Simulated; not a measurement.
# Nd2F2Cl2, a composed functional: a self-consistent calculation at fixed positions

Program: an electronic-structure code (development build), plane waves with its own PAW datasets. The cell is a known structure type with other elements put in, at an estimated volume. It was generated, and needn't be a real material.

## Input

Lengths are in Å, energies in eV and positions fractional. Keys for the starting density, mixing and convergence are left out.

```yaml
crystal:
  lattice:
    - [4.091329, 0.0, 0.0]
    - [0.0, 4.091329, 0.0]
    - [0.0, 0.0, 6.905773]
  atoms:
    - { symbol: Nd, position: [0.0, 0.5, 0.18], spin: 3.0 }
    - { symbol: Nd, position: [0.5, 0.0, 0.82], spin: 3.0 }
    - { symbol: F, position: [0.0, 0.0, 0.0] }
    - { symbol: F, position: [0.5, 0.5, 0.0] }
    - { symbol: Cl, position: [0.0, 0.5, 0.64] }
    - { symbol: Cl, position: [0.5, 0.0, 0.36] }
kpoints:
  mp_grid: { grid: [5, 5, 3], shift: [0, 0, 0] }
magnetization:
  spin_polarized: true
scf:
  occupations: { method: fermi_dirac }
hamiltonian:
  pseudopotentials: { kind: paw }
  xc: { preset: r2scan0, exx: 0.373 }
basis:
  ecutwfc: 500
```

## Result

- Free energy: -18484.9907 eV per cell, -3080.8318 eV per atom (its zero depends on the PAW datasets)
- Energy extrapolated to zero smearing: -18484.9907 eV per cell
- Valence electrons: 56
- k-points at the start of the run: 12
- Spin: collinear
- Total spin moment of the cell: about 8.0 μB

Electrons near each atom are the smooth valence density's integral over a sphere (radii in Å: Nd 1.40, F 0.96, Cl 1.28). The spheres may overlap, only waves up to 11 Å⁻¹ are summed, and the values aren't ionic charges. The spin moments are the program's own, from other spheres that don't overlap.

| Atom | Electrons | Spin moment, μB |
|---|---|---|
| Nd 1 | 11.73 | 3.75 |
| Nd 2 | 11.73 | 3.75 |
| F 3 | 6.84 | 0.00 |
| F 4 | 6.84 | 0.00 |
| Cl 5 | 6.28 | -0.01 |
| Cl 6 | 6.28 | -0.01 |

Long-wave Fourier components of the smooth valence density, as its integral over the cell times exp(-iG·r), in electrons:

| h k l | d, Å | Re | Im |
|---|---|---|---|
| 0 0 1 | 6.906 | 15.5 | 0.00 |
| 0 1 1 | 3.520 | -0.06 | 7.92 |
| 0 1 -1 | 3.520 | 0.06 | -7.92 |
| 1 0 1 | 3.520 | 0.00 | -7.92 |
| 1 0 -1 | 3.520 | 0.00 | 7.92 |
| 0 0 2 | 3.453 | 0.05 | 0.00 |
| 1 1 0 | 2.893 | -8.95 | -0.05 |
| 1 -1 0 | 2.893 | -8.95 | 0.05 |
| 1 1 1 | 2.668 | 9.08 | -0.01 |
| 1 1 -1 | 2.668 | 9.08 | -0.01 |
| 1 -1 1 | 2.668 | 9.08 | 0.01 |
| 1 -1 -1 | 2.668 | 9.08 | 0.01 |
| 0 1 2 | 2.639 | -0.04 | 14.6 |
| 0 1 -2 | 2.639 | 0.04 | -14.6 |

This state isn't known to be the ground state. A hybrid can settle in a wrong state on a partly filled d or f shell, so these values are doubtful.
